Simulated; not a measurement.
# CeIn3, PBE: a self-consistent calculation at fixed positions

Program: an electronic-structure code (development build), plane waves with its own PAW datasets. The cell matches entry 2100455 of the Crystallography Open Database, at 1.046 times its volume per atom.

## Input

Lengths are in Å, energies in eV and positions fractional. Keys for the starting density, mixing and convergence are left out.

```yaml
crystal:
  lattice:
    - [4.761837, 0.0, 0.0]
    - [0.0, 4.761837, 0.0]
    - [0.0, 0.0, 4.761837]
  atoms:
    - { symbol: Ce, position: [0.0, 0.0, 0.0] }
    - { symbol: In, position: [0.0, 0.5, 0.5] }
    - { symbol: In, position: [0.5, 0.0, 0.5] }
    - { symbol: In, position: [0.5, 0.5, 0.0] }
kpoints:
  mp_grid: { grid: [4, 4, 4], shift: [0.5, 0.5, 0.5] }
magnetization:
  spin_polarized: false
scf:
  occupations: { method: cold, width: 0.0238 }
  lower_state_search: "off"
hamiltonian:
  pseudopotentials: { kind: paw }
  xc: pbe
basis:
  ecutwfc: 420
```

## Result

- Free energy: -23370.7257 eV per cell, -5842.6814 eV per atom (its zero depends on the PAW datasets)
- Energy extrapolated to zero smearing: -23370.7262 eV per cell
- Valence electrons: 51
- k-points at the start of the run: 4
- Spin: not polarised

Electrons near each atom are the smooth valence density's integral over a sphere (radii in Å: Ce 1.40, In 1.40). The spheres may overlap, only waves up to 11 Å⁻¹ are summed, and the values aren't ionic charges.

| Atom | Electrons |
|---|---|
| Ce 1 | 9.32 |
| In 2 | 11.43 |
| In 3 | 11.43 |
| In 4 | 11.43 |

Long-wave Fourier components of the smooth valence density, as its integral over the cell times exp(-iG·r), in electrons:

| h k l | d, Å | Re | Im |
|---|---|---|---|
| 0 0 1 | 4.762 | -2.26 | 0.00 |
| 0 1 0 | 4.762 | -2.26 | 0.00 |
| 1 0 0 | 4.762 | -2.26 | 0.00 |
| 0 1 1 | 3.367 | -2.96 | 0.00 |
| 0 1 -1 | 3.367 | -2.96 | 0.00 |
| 1 0 1 | 3.367 | -2.96 | 0.00 |
| 1 0 -1 | 3.367 | -2.96 | 0.00 |
| 1 1 0 | 3.367 | -2.96 | 0.00 |
| 1 -1 0 | 3.367 | -2.96 | 0.00 |
| 1 1 1 | 2.749 | 24.6 | 0.00 |
| 1 1 -1 | 2.749 | 24.6 | 0.00 |
| 1 -1 1 | 2.749 | 24.6 | 0.00 |
| 1 -1 -1 | 2.749 | 24.6 | 0.00 |
| 0 0 2 | 2.381 | 20.6 | 0.00 |

This state isn't known to be the ground state.
